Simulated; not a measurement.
# PtI4, a composed functional: a self-consistent calculation at fixed positions

Program: an electronic-structure code (development build), plane waves with its own PAW datasets. The cell is a known structure type with other elements put in, at an estimated volume, with no exact symmetry. It was generated, and needn't be a real material.

## Input

Lengths are in Å, energies in eV and positions fractional. Keys for the starting density, mixing and convergence are left out.

```yaml
crystal:
  lattice:
    - [5.99428959, 0.04835191, 0.33563997]
    - [0.04835191, 6.03656941, 0.117706]
    - [0.33563997, 0.117706, 6.14756836]
  atoms:
    - { symbol: Pt, position: [0.002053, 0.004081, 0.995682] }
    - { symbol: I, position: [0.244943, 0.237863, 0.272423] }
    - { symbol: I, position: [0.761007, 0.719209, 0.253726] }
    - { symbol: I, position: [0.2668, 0.763901, 0.724771] }
    - { symbol: I, position: [0.765117, 0.239713, 0.755725] }
kpoints:
  mp_grid: { grid: [3, 3, 3], shift: [0.5, 0.5, 0.0] }
magnetization:
  spin_polarized: false
scf:
  occupations: { method: cold, width: 0.0529 }
  lower_state_search: "off"
hamiltonian:
  pseudopotentials: { kind: paw }
  xc: { exchange: rpw86, correlation: lda }
basis:
  ecutwfc: 420
```

## Result

- Free energy: -43198.4126 eV per cell, -8639.6825 eV per atom (its zero depends on the PAW datasets)
- Energy extrapolated to zero smearing: -43198.4133 eV per cell
- Valence electrons: 86
- k-points at the start of the run: 14
- Spin: not polarised

Electrons near each atom are the smooth valence density's integral over a sphere (radii in Å: Pt 1.40, I 1.40). The spheres may overlap, only waves up to 11 Å⁻¹ are summed, and the values aren't ionic charges.

| Atom | Electrons |
|---|---|
| Pt 1 | 16.84 |
| I 2 | 14.97 |
| I 3 | 14.99 |
| I 4 | 15.00 |
| I 5 | 15.03 |

Long-wave Fourier components of the smooth valence density, as its integral over the cell times exp(-iG·r), in electrons:

| h k l | d, Å | Re | Im |
|---|---|---|---|
| 0 0 1 | 6.116 | 11.5 | 0.35 |
| 0 1 0 | 6.033 | 16.2 | -0.65 |
| 1 0 0 | 5.967 | 16.9 | -0.24 |
| 1 0 1 | 4.527 | 14.1 | 2.86 |
| 0 1 1 | 4.378 | 13.6 | 2.50 |
| 1 1 0 | 4.270 | 13.5 | -6.31 |
| 0 1 -1 | 4.217 | 13.2 | -5.11 |
| 1 -1 0 | 4.215 | 13.3 | -1.41 |
| 1 0 -1 | 4.054 | 13.5 | 4.67 |
| 1 1 1 | 3.688 | 13.1 | 46.7 |
| 1 -1 1 | 3.557 | 6.40 | -44.4 |
| 1 -1 -1 | 3.390 | 16.9 | 43.6 |
| 1 1 -1 | 3.340 | 12.5 | -43.6 |
| 0 0 2 | 3.058 | -29.0 | 1.51 |

This state isn't known to be the ground state.
